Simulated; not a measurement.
# NiMn3N, ωPBEh: a self-consistent calculation at fixed positions

Program: an electronic-structure code (development build), plane waves with its own PAW datasets. The cell is strained, with displaced atoms. It was generated, and needn't be a real material.

## Input

Lengths are in Å, energies in eV and positions fractional. Keys for the starting density, mixing and convergence are left out.

```yaml
crystal:
  lattice:
    - [3.873593, 0.006902, -0.027305]
    - [0.006902, 3.896753, 0.015391]
    - [-0.027305, 0.015391, 3.909823]
  atoms:
    - { symbol: Ni, position: [0.985159, 0.002046, 0.010207], spin: 2.0 }
    - { symbol: Mn, position: [0.023667, 0.526032, 0.482938], spin: -4.5 }
    - { symbol: Mn, position: [0.492436, 0.004872, 0.506639], spin: 4.5 }
    - { symbol: Mn, position: [0.494969, 0.515459, 0.00482], spin: -4.5 }
    - { symbol: "N", position: [0.511109, 0.496512, 0.493375] }
kpoints:
  mp_grid: { grid: [5, 5, 5], shift: [0, 0, 0] }
magnetization:
  spin_polarized: true
scf:
  occupations: { method: fermi_dirac, width: 0.0484 }
hamiltonian:
  pseudopotentials: { kind: paw }
  xc: wpbeh
basis:
  ecutwfc: 420
```

## Result

- Free energy: -17919.2196 eV per cell, -3583.8439 eV per atom (its zero depends on the PAW datasets)
- Energy extrapolated to zero smearing: -17919.2136 eV per cell
- Valence electrons: 68
- k-points at the start of the run: 63
- Spin: collinear
- Total spin moment of the cell: about -4.6 μB

Electrons near each atom are the smooth valence density's integral over a sphere (radii in Å: Ni 1.38, Mn 1.40, N 1.02). The spheres may overlap, only waves up to 11 Å⁻¹ are summed, and the values aren't ionic charges. The spin moments are the program's own, from other spheres that don't overlap.

| Atom | Electrons | Spin moment, μB |
|---|---|---|
| Ni 1 | 17.60 | -0.87 |
| Mn 2 | 14.88 | -3.31 |
| Mn 3 | 14.84 | 3.34 |
| Mn 4 | 14.82 | -3.35 |
| N 5 | 5.30 | 0.04 |

Long-wave Fourier components of the smooth valence density, as the integral over the cell of the density times exp(-iG·r), in electrons:

| h k l | d, Å | Re | Im |
|---|---|---|---|
| 0 0 1 | 3.909 | -0.61 | -2.28 |
| 0 1 0 | 3.897 | -0.40 | 2.45 |
| 1 0 0 | 3.873 | -0.80 | -1.01 |
| 1 0 -1 | 2.771 | 6.50 | 4.47 |
| 0 1 1 | 2.771 | 6.49 | 0.62 |
| 1 1 0 | 2.752 | 6.83 | 3.12 |
| 0 1 -1 | 2.749 | 6.06 | -1.46 |
| 1 -1 0 | 2.742 | 6.26 | 1.42 |
| 1 0 1 | 2.732 | 6.33 | 0.74 |
| 1 -1 -1 | 2.261 | 33.8 | 3.85 |
| 1 1 -1 | 2.255 | 33.2 | -1.34 |
| 1 1 1 | 2.246 | 33.7 | -2.51 |
| 1 -1 1 | 2.229 | 33.7 | 2.72 |
| 0 0 2 | 1.955 | 34.1 | -0.64 |

This state isn't known to be the ground state.
